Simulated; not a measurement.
# Pr4As4Sb4, a composed functional: a self-consistent calculation at fixed positions

Program: an electronic-structure code (development build), plane waves with its own PAW datasets. The cell is a known structure type with other elements put in, then strained and with its atoms displaced. It was generated, and needn't be a real material.

## Input

Lengths are in Å, energies in eV and positions fractional. Keys for the starting density, mixing and convergence are left out.

```yaml
crystal:
  lattice:
    - [7.642835, 0.08481, -0.115909]
    - [0.045215, 4.079343, 0.041054]
    - [-0.15204, 0.101012, 9.968975]
  atoms:
    - { symbol: Pr, position: [0.23498, 0.27601, 0.360902] }
    - { symbol: Pr, position: [0.330158, 0.80706, 0.822425] }
    - { symbol: Pr, position: [0.724045, 0.212284, 0.161633] }
    - { symbol: Pr, position: [0.79334, 0.781174, 0.687624] }
    - { symbol: As, position: [0.12868, 0.312394, 0.038152] }
    - { symbol: As, position: [0.441932, 0.825856, 0.556138] }
    - { symbol: As, position: [0.553528, 0.273762, 0.482001] }
    - { symbol: As, position: [0.870812, 0.811517, 0.96918] }
    - { symbol: Sb, position: [0.112072, 0.18929, 0.648327] }
    - { symbol: Sb, position: [0.436806, 0.792367, 0.14727] }
    - { symbol: Sb, position: [0.614947, 0.248803, 0.856187] }
    - { symbol: Sb, position: [0.908203, 0.779705, 0.363111] }
kpoints:
  mp_grid: { grid: [3, 5, 2], shift: [0.5, 0.0, 0.5] }
magnetization:
  spin_polarized: false
scf:
  occupations: { method: methfessel_paxton, width: 0.0287 }
  lower_state_search: "off"
hamiltonian:
  pseudopotentials: { kind: paw }
  xc: { exchange: { slater: 0.19, rpbe: 0.81 }, correlation: pbe }
basis:
  ecutwfc: 420
```

## Result

- Free energy: -72745.8923 eV per cell, -6062.1577 eV per atom (its zero depends on the PAW datasets)
- Energy extrapolated to zero smearing: -72745.8914 eV per cell
- Valence electrons: 172
- k-points at the start of the run: 15
- Spin: not polarised

Electrons near each atom are the smooth valence density's integral over a sphere (radii in Å: Pr 1.40, As 1.40, Sb 1.40). The spheres may overlap, only waves up to 11 Å⁻¹ are summed, and the values aren't ionic charges.

| Atom | Electrons |
|---|---|
| Pr 1 | 10.47 |
| Pr 2 | 10.54 |
| Pr 3 | 10.53 |
| Pr 4 | 10.51 |
| As 5 | 13.74 |
| As 6 | 14.44 |
| As 7 | 14.36 |
| As 8 | 14.00 |
| Sb 9 | 13.25 |
| Sb 10 | 13.16 |
| Sb 11 | 13.33 |
| Sb 12 | 13.14 |

Long-wave Fourier components of the smooth valence density, as its integral over the cell times exp(-iG·r), in electrons:

| h k l | d, Å | Re | Im |
|---|---|---|---|
| 0 0 1 | 9.964 | -0.77 | 5.58 |
| 1 0 0 | 7.639 | -11.1 | 2.91 |
| 1 0 -1 | 6.154 | 12.4 | 10.1 |
| 1 0 1 | 5.974 | 10.6 | 4.07 |
| 0 0 2 | 4.982 | 15.7 | -4.35 |
| 1 0 -2 | 4.233 | 6.68 | -5.92 |
| 1 0 2 | 4.115 | -11.4 | 2.45 |
| 0 1 0 | 4.078 | 17.8 | -1.28 |
| 2 0 0 | 3.819 | 6.60 | 3.13 |
| 0 1 1 | 3.802 | -4.68 | 8.26 |
| 0 1 -1 | 3.747 | -1.14 | -4.78 |
| 1 1 0 | 3.632 | -12.5 | 3.37 |
| 2 0 -1 | 3.604 | -23.8 | 1.57 |
| 1 -1 0 | 3.564 | 7.37 | 3.21 |

This state isn't known to be the ground state.
